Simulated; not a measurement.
# GeRbI3, PBE: a self-consistent calculation at fixed positions

Program: an electronic-structure code (development build), plane waves with its own PAW datasets. The cell is disordered. It was generated, and needn't be a real material.

## Input

Lengths are in Å, energies in eV and positions fractional. Keys for the starting density, mixing and convergence are left out.

```yaml
crystal:
  lattice:
    - [6.475805, 0.767173, -1.56069]
    - [0.947588, 6.253281, 0.782812]
    - [0.925492, 0.808672, 5.442489]
  atoms:
    - { symbol: Ge, position: [0.35909, 0.913956, 0.441925] }
    - { symbol: Rb, position: [0.186725, 0.53948, 0.097413] }
    - { symbol: I, position: [0.621397, 0.917936, 0.976265] }
    - { symbol: I, position: [0.875812, 0.975086, 0.473464] }
    - { symbol: I, position: [0.709341, 0.447224, 0.630303] }
kpoints:
  mp_grid: { grid: [3, 3, 4], shift: [0.0, 0.0, 0.5] }
magnetization:
  spin_polarized: false
scf:
  occupations: { method: fermi_dirac }
  lower_state_search: "off"
hamiltonian:
  pseudopotentials: { kind: paw }
  xc: pbe
basis:
  ecutwfc: 420
```

## Result

- Free energy: -30102.1305 eV per cell, -6020.4261 eV per atom (its zero depends on the PAW datasets)
- Energy extrapolated to zero smearing: -30102.1129 eV per cell
- Valence electrons: 74
- k-points at the start of the run: 18
- Spin: not polarised

Electrons near each atom are the smooth valence density's integral over a sphere (radii in Å: Ge 1.40, Rb 1.40, I 1.40). The spheres may overlap, only waves up to 11 Å⁻¹ are summed, and the values aren't ionic charges.

| Atom | Electrons |
|---|---|
| Ge 1 | 12.31 |
| Rb 2 | 7.44 |
| I 3 | 15.04 |
| I 4 | 15.05 |
| I 5 | 15.04 |

Long-wave Fourier components of the smooth valence density, as the integral over the cell of the density times exp(-iG·r), in electrons:

| h k l | d, Å | Re | Im |
|---|---|---|---|
| 1 0 0 | 6.480 | -9.17 | 19.2 |
| 0 1 0 | 5.907 | 17.1 | 12.8 |
| 0 0 1 | 5.304 | -15.4 | 2.02 |
| 1 1 0 | 5.046 | -0.15 | -2.45 |
| 0 1 1 | 4.733 | -1.42 | -6.72 |
| 1 0 -1 | 4.378 | 7.53 | -0.85 |
| 1 1 1 | 4.002 | -15.1 | 17.8 |
| 1 -1 0 | 3.902 | -7.94 | 7.11 |
| 1 0 1 | 3.876 | -21.4 | -8.21 |
| 1 -1 -1 | 3.665 | -14.7 | 16.6 |
| 0 1 -1 | 3.455 | -10.8 | 10.9 |
| 1 1 -1 | 3.387 | -27.6 | 10.7 |
| 2 0 0 | 3.240 | -13.7 | 1.25 |
| 2 1 0 | 3.202 | 8.48 | 19.2 |

This state isn't known to be the ground state.
